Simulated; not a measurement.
# Ti2O4, a composed functional: a self-consistent calculation at fixed positions

Program: an electronic-structure code (development build), plane waves with its own PAW datasets. The cell is strained, with displaced atoms. It was generated, and needn't be a real material.

## Input

Lengths are in Å, energies in eV and positions fractional. Keys for the starting density, mixing and convergence are left out.

```yaml
crystal:
  lattice:
    - [-1.99443974, 2.08084991, 4.87940015]
    - [1.77326783, -1.78608449, 4.67432727]
    - [1.99360463, 1.78524938, -4.76223788]
  atoms:
    - { symbol: Ti, position: [0.9778294, 0.01663341, 0.98925697] }
    - { symbol: Ti, position: [0.75904825, 0.24669874, 0.51086124] }
    - { symbol: O, position: [0.19380289, 0.17733688, 0.0191578] }
    - { symbol: O, position: [0.92156889, 0.43257728, 0.48822244] }
    - { symbol: O, position: [0.57974012, 0.08131401, 0.49367967] }
    - { symbol: O, position: [0.80838199, 0.81713873, 0.97948019] }
kpoints:
  mp_grid: { grid: [5, 5, 7], shift: [0.5, 0.5, 0.5] }
magnetization:
  spin_polarized: false
scf:
  occupations: { method: fermi_dirac, width: 0.0614 }
  lower_state_search: "off"
hamiltonian:
  pseudopotentials: { kind: paw }
  xc: { exchange: b88, correlation: lyp }
basis:
  ecutwfc: 420
```

## Result

- Free energy: -7292.8021 eV per cell, -1215.4670 eV per atom (its zero depends on the PAW datasets)
- Energy extrapolated to zero smearing: -7292.8021 eV per cell
- Valence electrons: 48
- k-points at the start of the run: 88
- Spin: not polarised

Electrons near each atom are the smooth valence density's integral over a sphere (radii in Å: Ti 1.40, O 0.95). The spheres may overlap, only waves up to 11 Å⁻¹ are summed, and the values aren't ionic charges.

| Atom | Electrons |
|---|---|
| Ti 1 | 12.94 |
| Ti 2 | 13.21 |
| O 3 | 5.91 |
| O 4 | 5.87 |
| O 5 | 6.02 |
| O 6 | 5.90 |

Long-wave Fourier components of the smooth valence density, as its integral over the cell times exp(-iG·r), in electrons:

| h k l | d, Å | Re | Im |
|---|---|---|---|
| 1 1 -1 | 4.766 | -0.26 | -1.29 |
| 1 0 0 | 3.657 | 12.2 | 14.1 |
| 1 0 -1 | 3.558 | 12.4 | -12.1 |
| 0 1 -1 | 3.505 | 12.9 | 10.9 |
| 0 1 0 | 3.447 | 11.9 | -13.0 |
| 0 0 1 | 2.697 | -0.06 | 0.53 |
| 1 -1 0 | 2.693 | -0.20 | 1.62 |
| 2 1 -1 | 2.530 | -0.79 | 2.35 |
| 2 1 -2 | 2.486 | -3.29 | -1.35 |
| 2 0 -1 | 2.425 | 2.51 | 1.37 |
| 2 2 -2 | 2.383 | 7.18 | 0.46 |
| 1 2 -2 | 2.383 | 0.41 | 0.15 |
| 1 2 -1 | 2.374 | -3.04 | -2.54 |
| 1 1 0 | 2.357 | 2.25 | 0.14 |

This state isn't known to be the ground state.
